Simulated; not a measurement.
# Tl4Be2, a composed functional: a self-consistent calculation at fixed positions

Program: an electronic-structure code (development build), plane waves with its own PAW datasets. The cell is a known structure type with other elements put in, at an estimated volume. It was generated, and needn't be a real material.

## Input

Lengths are in Å, energies in eV and positions fractional. Keys for the starting density, mixing and convergence are left out.

```yaml
crystal:
  lattice:
    - [0.0, 0.0, 5.397048]
    - [5.456935, 0.0, 0.0]
    - [2.728467, 5.063024, -2.698524]
  atoms:
    - { symbol: Tl, position: [0.11171, 0.09529, 0.22342] }
    - { symbol: Tl, position: [0.88829, 0.90471, 0.77658] }
    - { symbol: Tl, position: [0.38829, 0.31871, 0.77658] }
    - { symbol: Tl, position: [0.61171, 0.68129, 0.22342] }
    - { symbol: Be, position: [0.25, 0.0, 0.0] }
    - { symbol: Be, position: [0.75, 0.0, 0.0] }
kpoints:
  mp_grid: { grid: [2, 2, 2], shift: [0, 0, 0] }
magnetization:
  spin_polarized: false
scf:
  occupations: { method: fermi_dirac }
hamiltonian:
  pseudopotentials: { kind: paw }
  xc: { preset: r2scan0, exx: 0.294 }
basis:
  ecutwfc: 500
```

## Result

The hybrid ran on the mesh above. Its free energy and density were then corrected to a 4×4×4 mesh, by adding the change that an r2SCAN run showed between the two meshes.

- Free energy: -45999.0614 eV per cell, -7666.5102 eV per atom (its zero depends on the PAW datasets)
- Valence electrons: 56
- k-points at the start of the run: 5
- Spin: not polarised

Electrons near each atom are the smooth valence density's integral over a sphere (radii in Å: Tl 1.40, Be 1.31). The spheres may overlap, only waves up to 11 Å⁻¹ are summed, and the values aren't ionic charges.

| Atom | Electrons |
|---|---|
| Tl 1 | 11.50 |
| Tl 2 | 11.50 |
| Tl 3 | 11.50 |
| Tl 4 | 11.50 |
| Be 5 | 3.20 |
| Be 6 | 3.20 |

Long-wave Fourier components of the smooth valence density, as its integral over the cell times exp(-iG·r), in electrons:

| h k l | d, Å | Re | Im |
|---|---|---|---|
| 0 0 1 | 5.063 | 9.44 | 0.00 |
| 0 1 0 | 4.804 | 10.6 | 0.00 |
| 0 1 1 | 4.804 | 10.6 | 0.00 |
| 1 1 1 | 3.058 | -26.6 | 0.00 |
| 1 -1 0 | 3.058 | 26.6 | 0.00 |
| 1 1 -1 | 3.058 | 26.6 | 0.00 |
| 1 -1 -2 | 3.058 | -26.6 | 0.00 |
| 0 1 2 | 2.871 | -2.40 | 0.00 |
| 0 1 -1 | 2.871 | -2.40 | 0.00 |
| 0 2 1 | 2.728 | -20.3 | 0.00 |
| 2 0 -1 | 2.699 | 23.1 | 0.00 |
| 0 0 2 | 2.531 | -20.6 | 0.00 |
| 0 2 0 | 2.402 | -2.46 | 0.00 |
| 0 2 2 | 2.402 | -2.46 | 0.00 |

This state isn't known to be the ground state.
